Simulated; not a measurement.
# Os2As4HgN2Cl2, a composed functional: a self-consistent calculation at fixed positions

Program: an electronic-structure code (development build), plane waves with its own PAW datasets. The cell is a stack of two films. It was generated, and needn't be a real material.

## Input

Lengths are in Å, energies in eV and positions fractional. Keys for the starting density, mixing and convergence are left out.

```yaml
crystal:
  lattice:
    - [6.052867, 0.038501, -0.009122]
    - [-0.075621, -5.635785, -0.063407]
    - [-0.011606, 0.086719, 7.886473]
  atoms:
    - { symbol: Os, position: [0.07721, 0.754479, 0.085261] }
    - { symbol: Os, position: [0.572659, 0.223869, 0.279098] }
    - { symbol: As, position: [0.454209, 0.897185, 0.097673] }
    - { symbol: As, position: [0.708319, 0.580432, 0.11355] }
    - { symbol: As, position: [0.22757, 0.395844, 0.296725] }
    - { symbol: As, position: [0.94248, 0.079815, 0.295044] }
    - { symbol: Hg, position: [0.37082, 0.993181, 0.811144] }
    - { symbol: "N", position: [0.099087, 0.271561, 0.819934] }
    - { symbol: "N", position: [0.600501, 0.759832, 0.815768] }
    - { symbol: Cl, position: [0.585123, 0.244558, 0.54223] }
    - { symbol: Cl, position: [0.121278, 0.763102, 0.531935] }
kpoints:
  mp_grid: { grid: [3, 3, 3], shift: [0.5, 0.5, 0.5] }
magnetization:
  spin_polarized: false
scf:
  occupations: { method: fermi_dirac }
  lower_state_search: "off"
hamiltonian:
  pseudopotentials: { kind: paw }
  xc: { exchange: rpbe, correlation: pbe }
basis:
  ecutwfc: 420
```

## Result

- Free energy: -58995.5156 eV per cell, -5363.2287 eV per atom (its zero depends on the PAW datasets)
- Energy extrapolated to zero smearing: -58995.3533 eV per cell
- Valence electrons: 136
- k-points at the start of the run: 14
- Spin: not polarised

Electrons near each atom are the smooth valence density's integral over a sphere (radii in Å: Os 1.40, As 1.40, Hg 1.40, N 1.02, Cl 1.28). The spheres may overlap, only waves up to 11 Å⁻¹ are summed, and the values aren't ionic charges.

| Atom | Electrons |
|---|---|
| Os 1 | 14.65 |
| Os 2 | 15.32 |
| As 3 | 14.48 |
| As 4 | 14.08 |
| As 5 | 14.02 |
| As 6 | 14.03 |
| Hg 7 | 18.87 |
| N 8 | 4.21 |
| N 9 | 4.49 |
| Cl 10 | 6.46 |
| Cl 11 | 6.09 |

Long-wave Fourier components of the smooth valence density, as its integral over the cell times exp(-iG·r), in electrons:

| h k l | d, Å | Re | Im |
|---|---|---|---|
| 0 0 1 | 7.885 | 22.5 | -36.9 |
| 1 0 0 | 6.052 | -14.8 | -13.4 |
| 0 1 0 | 5.634 | 20.1 | 1.00 |
| 1 0 -1 | 4.809 | -19.4 | 8.27 |
| 1 0 1 | 4.793 | 3.63 | -10.2 |
| 0 1 -1 | 4.633 | 15.7 | 14.4 |
| 0 1 1 | 4.537 | -5.75 | 39.6 |
| 1 -1 0 | 4.165 | -13.9 | -16.7 |
| 1 1 0 | 4.083 | -6.94 | -3.18 |
| 0 0 2 | 3.942 | -26.8 | -3.82 |
| 1 -1 1 | 3.705 | -0.88 | -18.7 |
| 1 -1 -1 | 3.662 | -12.2 | 0.95 |
| 1 1 -1 | 3.654 | -37.4 | -8.86 |
| 1 1 1 | 3.599 | 7.04 | -39.0 |

This state isn't known to be the ground state.
